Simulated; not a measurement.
# F2O2KMo, revPBE with spin-orbit coupling: a self-consistent calculation at fixed positions

Program: an electronic-structure code (development build), plane waves with its own PAW datasets. The cell is a known structure type with other elements put in, at an estimated volume. It was generated, and needn't be a real material.

## Input

Lengths are in Å, energies in eV and positions fractional. Keys for the starting density, mixing and convergence are left out.

```yaml
crystal:
  lattice:
    - [1.24595875, -3.80637853, 0.0]
    - [0.0, 2.10711039, -3.40602883]
    - [5.19124052, 3.80637853, 0.0]
  atoms:
    - { symbol: F, position: [0.356, 0.644, 0.068] }
    - { symbol: F, position: [0.644, 0.356, 0.932] }
    - { symbol: O, position: [0.102, 0.898, 0.306] }
    - { symbol: O, position: [0.898, 0.102, 0.694] }
    - { symbol: K, position: [0.5, 0.5, 0.5] }
    - { symbol: Mo, position: [0.0, 0.0, 0.0], spin: 2, spin_axis: [0.31109, -0.95038, 0.0] }
kpoints:
  mp_grid: { grid: [5, 5, 3], shift: [0.0, 0.0, 0.0] }
magnetization:
  noncollinear: true
  spin_orbit: true
scf:
  occupations: { method: fermi_dirac }
hamiltonian:
  pseudopotentials: { kind: paw_fr }
  xc: revpbe
basis:
  ecutwfc: 420
```

## Result

- Free energy: -9260.7420 eV per cell, -1543.4570 eV per atom (its zero depends on the PAW datasets)
- Energy extrapolated to zero smearing: -9260.7211 eV per cell
- Valence electrons: 49
- k-points at the start of the run: 38
- Spin: spinor wavefunctions
- Total spin moment of the cell: about (0.3, -0.9, 0.0) μB

Electrons near each atom are the smooth valence density's integral over a sphere (radii in Å: F 0.96, O 0.95, K 1.40, Mo 1.40). The spheres may overlap, only waves up to 11 Å⁻¹ are summed, and the values aren't ionic charges. The spin moments are the program's own, under a smooth weight round each atom that overlaps its neighbours', so an atom can show some of a neighbour's spin and they needn't add up to the total.

| Atom | Electrons | Spin moment (x, y, z), μB |
|---|---|---|
| F 1 | 6.69 | 0.03, -0.09, 0.00 |
| F 2 | 6.69 | 0.03, -0.09, 0.00 |
| O 3 | 5.66 | 0.00, 0.01, 0.00 |
| O 4 | 5.66 | 0.00, 0.01, 0.00 |
| K 5 | 7.95 | 0.00, 0.00, 0.00 |
| Mo 6 | 12.84 | 0.25, -0.76, 0.00 |

Long-wave Fourier components of the smooth valence density, as its integral over the cell times exp(-iG·r), in electrons:

| h k l | d, Å | Re | Im |
|---|---|---|---|
| 0 0 1 | 6.008 | 12.0 | 0.00 |
| 0 1 0 | 3.406 | 3.38 | 0.00 |
| 1 0 0 | 3.406 | 3.38 | 0.00 |
| 1 -1 -1 | 3.406 | 3.38 | 0.00 |
| 0 1 1 | 3.237 | 13.5 | 0.00 |
| 1 -1 0 | 3.237 | 13.5 | 0.00 |
| 1 0 -1 | 3.237 | 13.5 | 0.00 |
| 0 0 2 | 3.004 | 12.8 | 0.00 |
| 0 1 -1 | 2.748 | -4.75 | 0.00 |
| 1 0 1 | 2.748 | -4.75 | 0.00 |
| 1 -1 -2 | 2.748 | -4.75 | 0.00 |
| 0 1 2 | 2.499 | -4.00 | 0.00 |
| 1 -1 1 | 2.499 | -4.00 | 0.00 |
| 1 0 -2 | 2.499 | -4.00 | 0.00 |

This state isn't known to be the ground state.
